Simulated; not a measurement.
# Cl4Au4, a composed functional: a self-consistent calculation at fixed positions

Program: an electronic-structure code (development build), plane waves with its own PAW datasets. The cell is a known structure type with other elements put in, at an estimated volume. It was generated, and needn't be a real material.

## Input

Lengths are in Å, energies in eV and positions fractional. Keys for the starting density, mixing and convergence are left out.

```yaml
crystal:
  lattice:
    - [4.109572, 0.0, 0.0]
    - [0.0, 4.109572, 0.0]
    - [0.0, 0.0, 11.618915]
  atoms:
    - { symbol: Cl, position: [0.25, 0.25, 0.157] }
    - { symbol: Cl, position: [0.25, 0.25, 0.657] }
    - { symbol: Cl, position: [0.75, 0.75, 0.343] }
    - { symbol: Cl, position: [0.75, 0.75, 0.843] }
    - { symbol: Au, position: [0.0, 0.0, 0.0] }
    - { symbol: Au, position: [0.5, 0.0, 0.5] }
    - { symbol: Au, position: [0.5, 0.5, 0.0] }
    - { symbol: Au, position: [0.0, 0.5, 0.5] }
kpoints:
  mp_grid: { grid: [5, 5, 2], shift: [0.5, 0.5, 0.5] }
magnetization:
  spin_polarized: false
scf:
  occupations: { method: fermi_dirac, width: 0.014 }
  lower_state_search: "off"
hamiltonian:
  pseudopotentials: { kind: paw }
  xc: { exchange: rpbe, correlation: pbe }
basis:
  ecutwfc: 420
```

## Result

- Free energy: -56988.4345 eV per cell, -7123.5543 eV per atom (its zero depends on the PAW datasets)
- Energy extrapolated to zero smearing: -56988.4345 eV per cell
- Valence electrons: 104
- k-points at the start of the run: 6
- Spin: not polarised

Electrons near each atom are the smooth valence density's integral over a sphere (radii in Å: Cl 1.28, Au 1.40). The spheres may overlap, only waves up to 11 Å⁻¹ are summed, and the values aren't ionic charges.

| Atom | Electrons |
|---|---|
| Cl 1 | 6.30 |
| Cl 2 | 6.30 |
| Cl 3 | 6.30 |
| Cl 4 | 6.30 |
| Au 5 | 17.91 |
| Au 6 | 17.91 |
| Au 7 | 17.91 |
| Au 8 | 17.91 |

Long-wave Fourier components of the smooth valence density, as its integral over the cell times exp(-iG·r), in electrons:

| h k l | d, Å | Re | Im |
|---|---|---|---|
| 0 0 2 | 5.809 | 56.8 | 0.00 |
| 0 1 2 | 3.355 | -14.6 | 0.00 |
| 0 1 -2 | 3.355 | 14.6 | 0.00 |
| 1 0 2 | 3.355 | -14.6 | 0.00 |
| 1 0 -2 | 3.355 | 14.6 | 0.00 |
| 1 1 0 | 2.906 | -13.0 | 0.00 |
| 1 -1 0 | 2.906 | 13.0 | 0.00 |
| 0 0 4 | 2.905 | 36.4 | 0.00 |
| 1 1 1 | 2.819 | 44.1 | 0.00 |
| 1 1 -1 | 2.819 | 44.1 | 0.00 |
| 1 -1 1 | 2.819 | 44.1 | 0.00 |
| 1 -1 -1 | 2.819 | 44.1 | 0.00 |
| 1 1 2 | 2.599 | 4.31 | 0.00 |
| 1 1 -2 | 2.599 | 4.31 | 0.00 |

This state isn't known to be the ground state.
